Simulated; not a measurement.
# PrB6, PBE: a self-consistent calculation at fixed positions

Program: an electronic-structure code (development build), plane waves with its own PAW datasets. The cell is strained, with displaced atoms. It was generated, and needn't be a real material.

## Input

Lengths are in Å, energies in eV and positions fractional. Keys for the starting density, mixing and convergence are left out.

```yaml
crystal:
  lattice:
    - [4.177555, -0.047139, 0.082133]
    - [-0.047139, 3.996111, 0.068606]
    - [0.082133, 0.068606, 4.248481]
  atoms:
    - { symbol: Pr, position: [0.985497, 0.010163, 0.983419] }
    - { symbol: B, position: [0.495816, 0.524807, 0.196726] }
    - { symbol: B, position: [0.472128, 0.501788, 0.789633] }
    - { symbol: B, position: [0.219143, 0.515664, 0.490256] }
    - { symbol: B, position: [0.794197, 0.508058, 0.494566] }
    - { symbol: B, position: [0.516308, 0.229618, 0.492379] }
    - { symbol: B, position: [0.515062, 0.792258, 0.493783] }
kpoints:
  mp_grid: { grid: [4, 5, 4], shift: [0.5, 0.5, 0.0] }
magnetization:
  spin_polarized: false
scf:
  occupations: { method: fermi_dirac }
  lower_state_search: "off"
hamiltonian:
  pseudopotentials: { kind: paw }
  xc: pbe
basis:
  ecutwfc: 420
```

## Result

- Free energy: -7872.1955 eV per cell, -1124.5994 eV per atom (its zero depends on the PAW datasets)
- Energy extrapolated to zero smearing: -7871.9882 eV per cell
- Valence electrons: 31
- k-points at the start of the run: 40
- Spin: not polarised

Electrons near each atom are the smooth valence density's integral over a sphere (radii in Å: Pr 1.40, B 1.15). The spheres may overlap, only waves up to 11 Å⁻¹ are summed, and the values aren't ionic charges.

| Atom | Electrons |
|---|---|
| Pr 1 | 10.38 |
| B 2 | 3.64 |
| B 3 | 3.63 |
| B 4 | 3.75 |
| B 5 | 3.66 |
| B 6 | 3.81 |
| B 7 | 3.84 |

Long-wave Fourier components of the smooth valence density, as its integral over the cell times exp(-iG·r), in electrons:

| h k l | d, Å | Re | Im |
|---|---|---|---|
| 0 0 1 | 4.244 | 0.97 | 0.53 |
| 1 0 0 | 4.174 | 0.81 | 0.70 |
| 0 1 0 | 3.994 | 0.66 | 0.08 |
| 1 0 1 | 3.037 | 7.22 | 0.85 |
| 0 1 1 | 2.959 | 7.12 | 0.19 |
| 1 -1 0 | 2.921 | 6.74 | 1.37 |
| 1 0 -1 | 2.919 | 6.53 | -0.48 |
| 0 1 -1 | 2.860 | 6.30 | -1.02 |
| 1 1 0 | 2.852 | 6.70 | 0.37 |
| 1 1 1 | 2.425 | 4.99 | 0.45 |
| 1 -1 1 | 2.409 | 5.20 | 1.15 |
| 1 -1 -1 | 2.403 | 5.27 | 0.23 |
| 1 1 -1 | 2.313 | 4.87 | -0.41 |
| 0 0 2 | 2.122 | 4.47 | 0.76 |

This state isn't known to be the ground state.
